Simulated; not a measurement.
# O4ClBi2Dy, r2SCAN +U: a self-consistent calculation at fixed positions

Program: an electronic-structure code (development build), plane waves with its own PAW datasets. The cell is a slab in vacuum. It was generated, and needn't be a real material.

## Input

Lengths are in Å, energies in eV and positions fractional. Keys for the starting density, mixing and convergence are left out.

```yaml
crystal:
  lattice:
    - [3.868953, 0.0, 0.0]
    - [-0.023159, -3.925336, 0.0]
    - [0.0, 0.0, 24.0879821]
  atoms:
    - { symbol: O, position: [0.977167, 0.488612, 0.48030275] }
    - { symbol: O, position: [0.469875, 0.998759, 0.47625091] }
    - { symbol: O, position: [0.966819, 0.436936, 0.60351129] }
    - { symbol: O, position: [0.43788, 0.990755, 0.60462078] }
    - { symbol: Cl, position: [0.027063, 0.981674, 0.35287306] }
    - { symbol: Bi, position: [0.501529, 0.530267, 0.43881042] }
    - { symbol: Bi, position: [0.493151, 0.445802, 0.64712694] }
    - { symbol: Dy, position: [0.031744, 0.912988, 0.54833615], spin: 5.0 }
kpoints:
  mp_grid: { grid: [5, 5, 1], shift: [0.0, 0.5, 0.0] }
magnetization:
  spin_polarized: true
scf:
  occupations: { method: fermi_dirac }
hamiltonian:
  pseudopotentials: { kind: paw }
  xc: r2scan
  hubbard:
    projectors: all-electron-ortho-atomic
    sites: [{ species: Dy, l: f, u_eff: 3.76 }]
efield:
  axis: 3
  dipole_correction: true
basis:
  ecutwfc: 500
```

## Result

- Free energy: -38801.1533 eV per cell, -4850.1442 eV per atom (its zero depends on the PAW datasets)
- Energy extrapolated to zero smearing: -38801.0982 eV per cell
- Valence electrons: 81
- k-points at the start of the run: 13
- Spin: collinear
- Total spin moment of the cell: about 4.6 μB

Electrons near each atom are the smooth valence density's integral over a sphere (radii in Å: O 0.95, Cl 1.28, Bi 1.40, Dy 1.40). The spheres may overlap, only waves up to 11 Å⁻¹ are summed, and the values aren't ionic charges. The spin moments are the program's own, from other spheres that don't overlap.

| Atom | Electrons | Spin moment, μB |
|---|---|---|
| O 1 | 5.73 | -0.03 |
| O 2 | 5.73 | -0.03 |
| O 3 | 5.75 | -0.01 |
| O 4 | 5.79 | -0.01 |
| Cl 5 | 6.04 | -0.31 |
| Bi 6 | 12.81 | -0.01 |
| Bi 7 | 12.88 | 0.00 |
| Dy 8 | 17.77 | 4.89 |

Eigenvalues of the Hubbard occupation matrices (spin up; spin down):

- Dy 8 4f: 1.00 1.00 1.00 1.00 1.00 1.00 1.00; 0.00 0.01 0.01 0.01 0.03 1.00 1.00

Long-wave Fourier components of the smooth valence density, as its integral over the cell times exp(-iG·r), in electrons:

| h k l | d, Å | Re | Im |
|---|---|---|---|
| 0 0 1 | 24.088 | -67.0 | 12.2 |
| 0 0 2 | 12.044 | 34.7 | -16.4 |
| 0 0 3 | 8.029 | -4.47 | 10.9 |
| 0 0 4 | 6.022 | -9.14 | -0.30 |
| 0 0 5 | 4.818 | 6.81 | -8.52 |
| 0 0 6 | 4.015 | 0.29 | 11.5 |
| 0 1 0 | 3.925 | -1.31 | 4.69 |
| 0 1 1 | 3.874 | 1.81 | -9.27 |
| 0 1 -1 | 3.874 | -3.04 | -1.96 |
| 1 0 0 | 3.869 | -0.27 | -5.15 |
| 1 0 1 | 3.820 | -0.80 | 1.04 |
| 1 0 -1 | 3.820 | -3.00 | 7.58 |
| 0 1 2 | 3.732 | 2.68 | 6.72 |
| 0 1 -2 | 3.732 | 6.77 | 7.99 |

This state isn't known to be the ground state. An open f shell has many self-consistent states, and a run often ends in a higher one.
